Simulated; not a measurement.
# O4Zr2, PBE: a self-consistent calculation at fixed positions

Program: an electronic-structure code (development build), plane waves with its own PAW datasets. The cell is strained, with displaced atoms. It was generated, and needn't be a real material.

## Input

Lengths are in Å, energies in eV and positions fractional. Keys for the starting density, mixing and convergence are left out.

```yaml
crystal:
  lattice:
    - [3.546271, -0.015572, -0.06101]
    - [-0.015572, 3.720046, -0.052434]
    - [-0.087975, -0.075608, 5.061946]
  atoms:
    - { symbol: O, position: [0.273599, 0.254142, 0.467017] }
    - { symbol: O, position: [0.243097, 0.234958, 0.938215] }
    - { symbol: O, position: [0.739843, 0.755397, 0.564824] }
    - { symbol: O, position: [0.728297, 0.73584, 0.043371] }
    - { symbol: Zr, position: [0.764317, 0.227614, 0.260155] }
    - { symbol: Zr, position: [0.265279, 0.726124, 0.774825] }
kpoints:
  mp_grid: { grid: [5, 5, 4], shift: [0.5, 0.0, 0.5] }
magnetization:
  spin_polarized: false
scf:
  occupations: { method: fermi_dirac }
  lower_state_search: "off"
hamiltonian:
  pseudopotentials: { kind: paw }
  xc: pbe
basis:
  ecutwfc: 420
```

## Result

- Free energy: -10647.2795 eV per cell, -1774.5466 eV per atom (its zero depends on the PAW datasets)
- Energy extrapolated to zero smearing: -10647.2795 eV per cell
- Valence electrons: 48
- k-points at the start of the run: 50
- Spin: not polarised

Electrons near each atom are the smooth valence density's integral over a sphere (radii in Å: O 0.95, Zr 1.40). The spheres may overlap, only waves up to 11 Å⁻¹ are summed, and the values aren't ionic charges.

| Atom | Electrons |
|---|---|
| O 1 | 5.80 |
| O 2 | 5.82 |
| O 3 | 5.80 |
| O 4 | 5.81 |
| Zr 5 | 10.19 |
| Zr 6 | 10.51 |

Long-wave Fourier components of the smooth valence density, as its integral over the cell times exp(-iG·r), in electrons:

| h k l | d, Å | Re | Im |
|---|---|---|---|
| 0 0 1 | 5.058 | 0.75 | 1.60 |
| 1 0 0 | 3.545 | -1.57 | -0.01 |
| 0 1 -1 | 3.039 | 11.3 | 3.06 |
| 0 1 1 | 2.955 | -11.4 | 0.38 |
| 1 0 -1 | 2.951 | -11.2 | -0.12 |
| 1 0 1 | 2.857 | 11.5 | -1.61 |
| 1 -1 0 | 2.578 | 6.85 | 2.23 |
| 1 1 0 | 2.554 | -6.43 | -0.38 |
| 0 0 2 | 2.529 | 3.43 | 1.52 |
| 1 1 -1 | 2.322 | 0.35 | -0.64 |
| 1 -1 -1 | 2.301 | -0.19 | -0.91 |
| 1 -1 1 | 2.292 | -0.52 | 1.31 |
| 1 1 1 | 2.239 | 0.56 | -2.78 |
| 0 1 -2 | 2.120 | -7.19 | -0.29 |

This state isn't known to be the ground state.
